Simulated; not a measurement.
# FeO2N2H4, a composed functional: a self-consistent calculation at fixed positions

Program: an electronic-structure code (development build), plane waves with its own PAW datasets. The cell is a known structure type with other elements put in, at an estimated volume. It was generated, and needn't be a real material.

## Input

Lengths are in Å, energies in eV and positions fractional. Keys for the starting density, mixing and convergence are left out.

```yaml
crystal:
  lattice:
    - [3.190702, 3.708242, 0.0]
    - [3.190702, -3.708242, 0.0]
    - [0.44898, 0.0, -3.12346]
  atoms:
    - { symbol: Fe, position: [0.0, 0.0, 0.0] }
    - { symbol: O, position: [0.23866, 0.23866, 0.44156] }
    - { symbol: O, position: [0.76134, 0.76134, 0.55844] }
    - { symbol: "N", position: [0.24273, 0.75727, 0.0] }
    - { symbol: "N", position: [0.75727, 0.24273, 0.0] }
    - { symbol: H, position: [0.4224, 0.7704, 0.901] }
    - { symbol: H, position: [0.2296, 0.5776, 0.099] }
    - { symbol: H, position: [0.5776, 0.2296, 0.099] }
    - { symbol: H, position: [0.7704, 0.4224, 0.901] }
kpoints:
  mp_grid: { grid: [4, 4, 6], shift: [0.0, 0.0, 0.5] }
magnetization:
  spin_polarized: false
scf:
  occupations: { method: methfessel_paxton, width: 0.0938 }
  lower_state_search: "off"
hamiltonian:
  pseudopotentials: { kind: paw }
  xc:
    exchange: { pbe: { weight: 1.0, kappa: 0.46, mu: 0.2041 } }
    correlation: lyp
basis:
  ecutwfc: 420
```

## Result

- Free energy: -6418.3530 eV per cell, -713.1503 eV per atom (its zero depends on the PAW datasets)
- Energy extrapolated to zero smearing: -6418.3528 eV per cell
- Valence electrons: 42
- k-points at the start of the run: 30
- Spin: not polarised

Electrons near each atom are the smooth valence density's integral over a sphere (radii in Å: Fe 1.40, O 0.95, N 1.02, H 0.66). The spheres may overlap, only waves up to 11 Å⁻¹ are summed, and the values aren't ionic charges.

| Atom | Electrons |
|---|---|
| Fe 1 | 16.26 |
| O 2 | 5.36 |
| O 3 | 5.36 |
| N 4 | 5.45 |
| N 5 | 5.45 |
| H 6 | 1.23 |
| H 7 | 1.23 |
| H 8 | 1.23 |
| H 9 | 1.23 |

Long-wave Fourier components of the smooth valence density, as its integral over the cell times exp(-iG·r), in electrons:

| h k l | d, Å | Re | Im |
|---|---|---|---|
| 1 0 0 | 4.809 | 13.6 | 0.00 |
| 0 1 0 | 4.809 | 13.6 | 0.00 |
| 1 -1 0 | 3.708 | 12.9 | 0.00 |
| 1 1 0 | 3.158 | 10.5 | 0.00 |
| 0 0 1 | 3.123 | 12.0 | 0.00 |
| 0 1 1 | 2.760 | 6.57 | 0.00 |
| 1 0 1 | 2.760 | 6.57 | 0.00 |
| 1 0 -1 | 2.499 | 12.2 | 0.00 |
| 0 1 -1 | 2.499 | 12.2 | 0.00 |
| 2 0 0 | 2.404 | -3.34 | 0.00 |
| 0 2 0 | 2.404 | -3.34 | 0.00 |
| 1 1 1 | 2.398 | 23.3 | 0.00 |
| 1 -1 1 | 2.389 | -3.46 | 0.00 |
| 1 -1 -1 | 2.389 | -3.46 | 0.00 |

This state isn't known to be the ground state.
